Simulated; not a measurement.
# Zr2Au4, r2SCAN: a self-consistent calculation at fixed positions

Program: an electronic-structure code (development build), plane waves with its own PAW datasets. The cell is a known structure type with other elements put in, then strained and with its atoms displaced. It was generated, and needn't be a real material.

## Input

Lengths are in Å, energies in eV and positions fractional. Keys for the starting density, mixing and convergence are left out.

```yaml
crystal:
  lattice:
    - [-0.061753, 4.005172, 4.003806]
    - [3.903344, 0.032548, 3.909506]
    - [3.933026, 3.940553, 0.002866]
  atoms:
    - { symbol: Zr, position: [0.984028, 0.017808, 0.038645] }
    - { symbol: Zr, position: [0.262725, 0.246378, 0.259492] }
    - { symbol: Au, position: [0.637873, 0.600391, 0.657131] }
    - { symbol: Au, position: [0.08919, 0.648129, 0.651445] }
    - { symbol: Au, position: [0.660161, 0.640342, 0.132402] }
    - { symbol: Au, position: [0.577814, 0.167181, 0.664484] }
kpoints:
  mp_grid: { grid: [4, 4, 4], shift: [0.0, 0.0, 0.0] }
magnetization:
  spin_polarized: false
scf:
  occupations: { method: cold, width: 0.0223 }
  lower_state_search: "off"
hamiltonian:
  pseudopotentials: { kind: paw }
  xc: r2scan
basis:
  ecutwfc: 500
```

## Result

- Free energy: -61044.3377 eV per cell, -10174.0563 eV per atom (its zero depends on the PAW datasets)
- Energy extrapolated to zero smearing: -61044.3375 eV per cell
- Valence electrons: 100
- k-points at the start of the run: 36
- Spin: not polarised

Electrons near each atom are the smooth valence density's integral over a sphere (radii in Å: Zr 1.40, Au 1.40). The spheres may overlap, only waves up to 11 Å⁻¹ are summed, and the values aren't ionic charges.

| Atom | Electrons |
|---|---|
| Zr 1 | 9.72 |
| Zr 2 | 9.71 |
| Au 3 | 17.98 |
| Au 4 | 17.97 |
| Au 5 | 17.97 |
| Au 6 | 17.98 |

Long-wave Fourier components of the smooth valence density, as the integral over the cell of the density times exp(-iG·r), in electrons:

| h k l | d, Å | Re | Im |
|---|---|---|---|
| 1 0 0 | 4.650 | -10.9 | 16.1 |
| 1 1 1 | 4.554 | -17.3 | -8.72 |
| 0 0 1 | 4.550 | -7.10 | 16.5 |
| 0 1 0 | 4.505 | -14.9 | 10.4 |
| 1 0 1 | 3.956 | -0.36 | 0.03 |
| 1 1 0 | 3.954 | -4.99 | 1.06 |
| 0 1 1 | 3.948 | 3.54 | -3.71 |
| 2 1 1 | 2.831 | 8.95 | -6.31 |
| 1 0 -1 | 2.826 | 9.72 | 6.54 |
| 1 -1 0 | 2.805 | 12.5 | -13.2 |
| 1 1 2 | 2.784 | 9.80 | -3.09 |
| 0 1 -1 | 2.763 | 9.73 | 5.81 |
| 1 2 1 | 2.762 | 9.82 | -4.97 |
| 2 1 0 | 2.417 | 20.8 | 13.4 |

This state isn't known to be the ground state.
